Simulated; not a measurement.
# O4Ba2Zr, PBE: a self-consistent calculation at fixed positions

Program: an electronic-structure code (development build), plane waves with its own PAW datasets. The cell matches entry 1534861 of the Crystallography Open Database, at 1.036 times its volume per atom.

## Input

Lengths are in Å, energies in eV and positions fractional. Keys for the starting density, mixing and convergence are left out.

```yaml
crystal:
  lattice:
    - [0.0, 4.254697, 0.0]
    - [4.254697, 0.0, 0.0]
    - [2.127348, 2.127348, -6.874606]
  atoms:
    - { symbol: O, position: [0.172, 0.172, 0.656] }
    - { symbol: O, position: [0.828, 0.828, 0.344] }
    - { symbol: Ba, position: [0.3524, 0.3524, 0.2952] }
    - { symbol: Ba, position: [0.6476, 0.6476, 0.7048] }
    - { symbol: Zr, position: [0.0, 0.0, 0.0] }
    - { symbol: O, position: [0.5, 0.0, 0.0] }
    - { symbol: O, position: [0.0, 0.5, 0.0] }
kpoints:
  mp_grid: { grid: [5, 5, 3], shift: [0.5, 0.5, 0.0] }
magnetization:
  spin_polarized: false
scf:
  occupations: { method: fermi_dirac }
  lower_state_search: "off"
hamiltonian:
  pseudopotentials: { kind: paw }
  xc: pbe
basis:
  ecutwfc: 420
```

## Result

- Free energy: -18363.8244 eV per cell, -2623.4035 eV per atom (its zero depends on the PAW datasets)
- Energy extrapolated to zero smearing: -18363.8244 eV per cell
- Valence electrons: 56
- k-points at the start of the run: 24
- Spin: not polarised

Electrons near each atom are the smooth valence density's integral over a sphere (radii in Å: O 0.95, Ba 1.40, Zr 1.40). The spheres may overlap, only waves up to 11 Å⁻¹ are summed, and the values aren't ionic charges.

| Atom | Electrons |
|---|---|
| O 1 | 5.57 |
| O 2 | 5.57 |
| Ba 3 | 7.40 |
| Ba 4 | 7.40 |
| Zr 5 | 10.11 |
| O 6 | 5.70 |
| O 7 | 5.70 |

Long-wave Fourier components of the smooth valence density, as its integral over the cell times exp(-iG·r), in electrons:

| h k l | d, Å | Re | Im |
|---|---|---|---|
| 0 0 1 | 6.875 | 10.7 | 0.00 |
| 0 1 0 | 4.064 | 6.27 | 0.00 |
| 0 1 1 | 4.064 | 6.27 | 0.00 |
| 1 0 0 | 4.064 | 6.27 | 0.00 |
| 1 0 1 | 4.064 | 6.27 | 0.00 |
| 0 0 2 | 3.437 | 5.42 | 0.00 |
| 0 1 -1 | 3.118 | 3.64 | 0.00 |
| 1 0 -1 | 3.118 | 3.64 | 0.00 |
| 0 1 2 | 3.118 | 3.64 | 0.00 |
| 1 0 2 | 3.118 | 3.64 | 0.00 |
| 1 -1 0 | 3.009 | 12.9 | 0.00 |
| 1 1 1 | 3.009 | 12.9 | 0.00 |
| 1 1 0 | 2.756 | -9.73 | 0.00 |
| 1 1 2 | 2.756 | -9.73 | 0.00 |

This state isn't known to be the ground state.
